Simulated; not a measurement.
# Co4Rh4O8, PBE +U: a self-consistent calculation at fixed positions

Program: an electronic-structure code (development build), plane waves with its own PAW datasets. The cell is a known structure type with other elements put in, then strained and with its atoms displaced. It was generated, and needn't be a real material.

## Input

Lengths are in Å, energies in eV and positions fractional. Keys for the starting density, mixing and convergence are left out.

```yaml
crystal:
  lattice:
    - [5.317474, 0.060209, 0.00106]
    - [0.075749, 6.799197, -0.099852]
    - [0.001005, -0.075239, 5.237738]
  atoms:
    - { symbol: Co, position: [0.056466, 0.122371, 0.993694] }
    - { symbol: Co, position: [0.913877, 0.870879, 0.486755] }
    - { symbol: Co, position: [0.432306, 0.613723, 0.511333] }
    - { symbol: Co, position: [0.559812, 0.369366, 0.006651] }
    - { symbol: Rh, position: [0.40533, 0.15324, 0.511522] }
    - { symbol: Rh, position: [0.584827, 0.859459, 0.015197] }
    - { symbol: Rh, position: [0.089529, 0.616588, 0.998146] }
    - { symbol: Rh, position: [0.873868, 0.362613, 0.498408] }
    - { symbol: O, position: [0.094389, 0.111054, 0.346958] }
    - { symbol: O, position: [0.986545, 0.906847, 0.813812] }
    - { symbol: O, position: [0.459929, 0.589868, 0.839632] }
    - { symbol: O, position: [0.527935, 0.367993, 0.313161] }
    - { symbol: O, position: [0.392346, 0.146631, 0.892112] }
    - { symbol: O, position: [0.618224, 0.890686, 0.440011] }
    - { symbol: O, position: [0.143792, 0.599021, 0.433499] }
    - { symbol: O, position: [0.878862, 0.385045, 0.911422] }
kpoints:
  mp_grid: { grid: [4, 3, 4], shift: [0.5, 0.5, 0.0] }
magnetization:
  spin_polarized: true
scf:
  occupations: { method: fermi_dirac }
hamiltonian:
  pseudopotentials: { kind: paw }
  xc: pbe
  hubbard:
    projectors: all-electron-ortho-atomic
    sites: [{ species: Co, l: d, u_eff: 4.25 }]
basis:
  ecutwfc: 420
```

## Result

- Free energy: -50628.3677 eV per cell, -3164.2730 eV per atom (its zero depends on the PAW datasets)
- Energy extrapolated to zero smearing: -50628.1861 eV per cell
- Valence electrons: 184
- k-points at the start of the run: 24
- Spin: collinear
- Total spin moment of the cell: about 0.3 μB

Electrons near each atom are the smooth valence density's integral over a sphere (radii in Å: Co 1.39, Rh 1.40, O 0.95). The spheres may overlap, only waves up to 11 Å⁻¹ are summed, and the values aren't ionic charges. The spin moments are the program's own, from other spheres that don't overlap.

| Atom | Electrons | Spin moment, μB |
|---|---|---|
| Co 1 | 17.41 | 2.20 |
| Co 2 | 17.95 | -1.96 |
| Co 3 | 18.15 | 1.94 |
| Co 4 | 18.60 | -1.93 |
| Rh 5 | 16.64 | 0.57 |
| Rh 6 | 15.90 | 0.97 |
| Rh 7 | 16.05 | -0.79 |
| Rh 8 | 16.10 | -0.64 |
| O 9 | 5.74 | -0.01 |
| O 10 | 5.75 | 0.02 |
| O 11 | 5.78 | -0.01 |
| O 12 | 5.92 | 0.02 |
| O 13 | 5.73 | 0.11 |
| O 14 | 5.82 | 0.09 |
| O 15 | 5.80 | -0.04 |
| O 16 | 5.73 | -0.14 |

Long-wave Fourier components of the smooth valence density, as its integral over the cell times exp(-iG·r), in electrons:

| h k l | d, Å | Re | Im |
|---|---|---|---|
| 0 1 0 | 6.796 | -3.94 | -5.82 |
| 1 0 0 | 5.316 | -4.30 | 0.47 |
| 0 0 1 | 5.236 | -1.25 | 1.73 |
| 1 1 0 | 4.234 | 12.3 | 4.29 |
| 0 1 -1 | 4.207 | 1.44 | -5.44 |
| 1 -1 0 | 4.142 | 14.9 | -1.14 |
| 0 1 1 | 4.091 | -3.70 | -6.85 |
| 1 0 1 | 3.732 | 3.29 | -1.07 |
| 1 0 -1 | 3.729 | 0.07 | -2.41 |
| 0 2 0 | 3.398 | -0.16 | 1.03 |
| 1 1 -1 | 3.321 | -2.14 | -8.52 |
| 1 -1 1 | 3.278 | -0.78 | -2.66 |
| 1 1 1 | 3.264 | 2.45 | -4.42 |
| 1 -1 -1 | 3.220 | -3.38 | -2.42 |

This state isn't known to be the ground state.
